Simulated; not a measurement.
# W2Se2C, r2SCAN: a self-consistent calculation at fixed positions

Program: an electronic-structure code (development build), plane waves with its own PAW datasets. The cell is a known structure type with other elements put in, at an estimated volume. It was generated, and needn't be a real material.

## Input

Lengths are in Å, energies in eV and positions fractional. Keys for the starting density, mixing and convergence are left out.

```yaml
crystal:
  lattice:
    - [3.413413, 0.0, 0.0]
    - [-1.706706, 2.956105, 0.0]
    - [0.0, 0.0, 8.924576]
  atoms:
    - { symbol: W, position: [0.3333, 0.6667, 0.141] }
    - { symbol: W, position: [0.6667, 0.3333, 0.859] }
    - { symbol: Se, position: [0.3333, 0.6667, 0.667] }
    - { symbol: Se, position: [0.6667, 0.3333, 0.333] }
    - { symbol: C, position: [0.0, 0.0, 0.0] }
kpoints:
  mp_grid: { grid: [6, 6, 2], shift: [0.0, 0.0, 0.0] }
magnetization:
  spin_polarized: false
scf:
  occupations: { method: fermi_dirac, width: 0.0399 }
  lower_state_search: "off"
hamiltonian:
  pseudopotentials: { kind: paw }
  xc: r2scan
basis:
  ecutwfc: 500
```

## Result

- Free energy: -32001.9252 eV per cell, -6400.3850 eV per atom (its zero depends on the PAW datasets)
- Energy extrapolated to zero smearing: -32001.9102 eV per cell
- Valence electrons: 64
- k-points at the start of the run: 26
- Spin: not polarised

Electrons near each atom are the smooth valence density's integral over a sphere (radii in Å: W 1.40, Se 1.40, C 1.06). The spheres may overlap, only waves up to 11 Å⁻¹ are summed, and the values aren't ionic charges.

| Atom | Electrons |
|---|---|
| W 1 | 12.29 |
| W 2 | 12.29 |
| Se 3 | 15.13 |
| Se 4 | 15.13 |
| C 5 | 3.74 |

Long-wave Fourier components of the smooth valence density, as its integral over the cell times exp(-iG·r), in electrons:

| h k l | d, Å | Re | Im |
|---|---|---|---|
| 0 0 1 | 8.925 | 4.85 | 0.00 |
| 0 0 2 | 4.462 | -14.2 | 0.00 |
| 0 0 3 | 2.975 | 11.2 | 0.00 |
| 0 1 0 | 2.956 | -15.6 | 0.00 |
| 1 0 0 | 2.956 | -15.6 | 0.00 |
| 1 -1 0 | 2.956 | -15.7 | 0.00 |
| 0 1 1 | 2.806 | -3.50 | 0.00 |
| 0 1 -1 | 2.806 | 9.74 | 0.00 |
| 1 0 1 | 2.806 | 9.74 | 0.00 |
| 1 0 -1 | 2.806 | -3.50 | 0.00 |
| 1 -1 1 | 2.806 | -3.50 | 0.00 |
| 1 -1 -1 | 2.806 | 9.74 | 0.00 |
| 0 1 2 | 2.464 | 31.2 | 0.00 |
| 0 1 -2 | 2.464 | -15.9 | 0.00 |

This state isn't known to be the ground state.
